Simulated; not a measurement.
# Sn4Nd4Ni4, PBE: a self-consistent calculation at fixed positions

Program: an electronic-structure code (development build), plane waves with its own PAW datasets. The cell is strained, with displaced atoms. It was generated, and needn't be a real material.

## Input

Lengths are in Å, energies in eV and positions fractional. Keys for the starting density, mixing and convergence are left out.

```yaml
crystal:
  lattice:
    - [7.431655, 0.034274, 0.108943]
    - [0.021126, 4.52136, 0.002859]
    - [0.114892, 0.004892, 7.58321]
  atoms:
    - { symbol: Sn, position: [0.277317, 0.291271, 0.384647] }
    - { symbol: Sn, position: [0.16208, 0.721035, 0.924648] }
    - { symbol: Sn, position: [0.808705, 0.254553, 0.052004] }
    - { symbol: Sn, position: [0.662885, 0.730345, 0.621164] }
    - { symbol: Nd, position: [0.977664, 0.259099, 0.701652] }
    - { symbol: Nd, position: [0.490852, 0.737328, 0.162345] }
    - { symbol: Nd, position: [0.505295, 0.236868, 0.817891] }
    - { symbol: Nd, position: [0.021933, 0.816767, 0.302041] }
    - { symbol: Ni, position: [0.21287, 0.192876, 0.110869] }
    - { symbol: Ni, position: [0.326192, 0.814242, 0.609176] }
    - { symbol: Ni, position: [0.697403, 0.286173, 0.359071] }
    - { symbol: Ni, position: [0.796329, 0.761868, 0.925345] }
kpoints:
  mp_grid: { grid: [3, 4, 3], shift: [0.5, 0.0, 0.0] }
magnetization:
  spin_polarized: false
scf:
  occupations: { method: fermi_dirac }
  lower_state_search: "off"
hamiltonian:
  pseudopotentials: { kind: paw }
  xc: pbe
basis:
  ecutwfc: 420
```

## Result

- Free energy: -76777.6006 eV per cell, -6398.1334 eV per atom (its zero depends on the PAW datasets)
- Energy extrapolated to zero smearing: -76776.4700 eV per cell
- Valence electrons: 184
- k-points at the start of the run: 19
- Spin: not polarised

Electrons near each atom are the smooth valence density's integral over a sphere (radii in Å: Sn 1.40, Nd 1.40, Ni 1.38). The spheres may overlap, only waves up to 11 Å⁻¹ are summed, and the values aren't ionic charges.

| Atom | Electrons |
|---|---|
| Sn 1 | 12.61 |
| Sn 2 | 12.48 |
| Sn 3 | 12.65 |
| Sn 4 | 12.50 |
| Nd 5 | 11.61 |
| Nd 6 | 11.62 |
| Nd 7 | 11.68 |
| Nd 8 | 11.64 |
| Ni 9 | 17.98 |
| Ni 10 | 17.52 |
| Ni 11 | 17.42 |
| Ni 12 | 17.87 |

Long-wave Fourier components of the smooth valence density, as its integral over the cell times exp(-iG·r), in electrons:

| h k l | d, Å | Re | Im |
|---|---|---|---|
| 0 0 1 | 7.581 | 12.8 | -2.81 |
| 1 0 0 | 7.429 | -2.35 | -0.15 |
| 1 0 1 | 5.387 | 8.68 | 2.97 |
| 1 0 -1 | 5.229 | 21.1 | 8.85 |
| 0 1 0 | 4.521 | 6.47 | -0.62 |
| 0 1 1 | 3.885 | -23.7 | 2.56 |
| 0 1 -1 | 3.881 | 28.8 | 0.45 |
| 1 1 0 | 3.878 | 3.76 | -13.6 |
| 1 -1 0 | 3.846 | 2.02 | -7.16 |
| 0 0 2 | 3.790 | 3.53 | -1.60 |
| 2 0 0 | 3.715 | -38.9 | -2.53 |
| 1 1 1 | 3.476 | -9.96 | 1.62 |
| 1 -1 1 | 3.450 | 6.86 | -10.9 |
| 1 1 -1 | 3.430 | -16.4 | 16.2 |

This state isn't known to be the ground state.
